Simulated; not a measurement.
# PrO3Co, PBE: a self-consistent calculation at fixed positions

Program: an electronic-structure code (development build), plane waves with its own PAW datasets. The cell is strained, with displaced atoms. It was generated, and needn't be a real material.

## Input

Lengths are in Å, energies in eV and positions fractional. Keys for the starting density, mixing and convergence are left out.

```yaml
crystal:
  lattice:
    - [3.780045, -0.023276, -0.010598]
    - [-0.023276, 3.724313, -0.006224]
    - [-0.010598, -0.006224, 3.737143]
  atoms:
    - { symbol: Pr, position: [0.956071, 0.987582, 0.996873] }
    - { symbol: O, position: [0.576605, 0.429075, 0.99765] }
    - { symbol: O, position: [0.982122, 0.500459, 0.491137] }
    - { symbol: O, position: [0.471059, 0.985955, 0.479555] }
    - { symbol: Co, position: [0.509822, 0.555897, 0.50771] }
kpoints:
  mp_grid: { grid: [5, 5, 5], shift: [0.5, 0.0, 0.0] }
magnetization:
  spin_polarized: false
scf:
  occupations: { method: fermi_dirac }
  lower_state_search: "off"
hamiltonian:
  pseudopotentials: { kind: paw }
  xc: pbe
basis:
  ecutwfc: 420
```

## Result

- Free energy: -13764.3968 eV per cell, -2752.8794 eV per atom (its zero depends on the PAW datasets)
- Energy extrapolated to zero smearing: -13764.1808 eV per cell
- Valence electrons: 48
- k-points at the start of the run: 63
- Spin: not polarised

Electrons near each atom are the smooth valence density's integral over a sphere (radii in Å: Pr 1.40, O 0.95, Co 1.39). The spheres may overlap, only waves up to 11 Å⁻¹ are summed, and the values aren't ionic charges.

| Atom | Electrons |
|---|---|
| Pr 1 | 10.46 |
| O 2 | 5.73 |
| O 3 | 5.72 |
| O 4 | 5.84 |
| Co 5 | 18.65 |

Long-wave Fourier components of the smooth valence density, as the integral over the cell of the density times exp(-iG·r), in electrons:

| h k l | d, Å | Re | Im |
|---|---|---|---|
| 1 0 0 | 3.780 | -11.0 | 4.87 |
| 0 0 1 | 3.737 | -11.4 | -0.04 |
| 0 1 0 | 3.724 | -10.2 | 3.58 |
| 1 -1 0 | 2.669 | 10.1 | 0.12 |
| 1 0 -1 | 2.665 | 12.6 | 3.01 |
| 1 0 1 | 2.650 | 12.2 | 2.50 |
| 0 1 -1 | 2.642 | 12.0 | -5.02 |
| 1 1 0 | 2.636 | 11.0 | -4.79 |
| 0 1 1 | 2.633 | 11.7 | -6.61 |
| 1 -1 -1 | 2.174 | 2.04 | -5.57 |
| 1 -1 1 | 2.171 | 1.65 | -3.18 |
| 1 1 -1 | 2.161 | 3.31 | 5.15 |
| 1 1 1 | 2.148 | 3.34 | 7.42 |
| 2 0 0 | 1.890 | 17.6 | -0.75 |

This state isn't known to be the ground state. Spin polarisation was switched off, and a magnetic state may lie much lower.
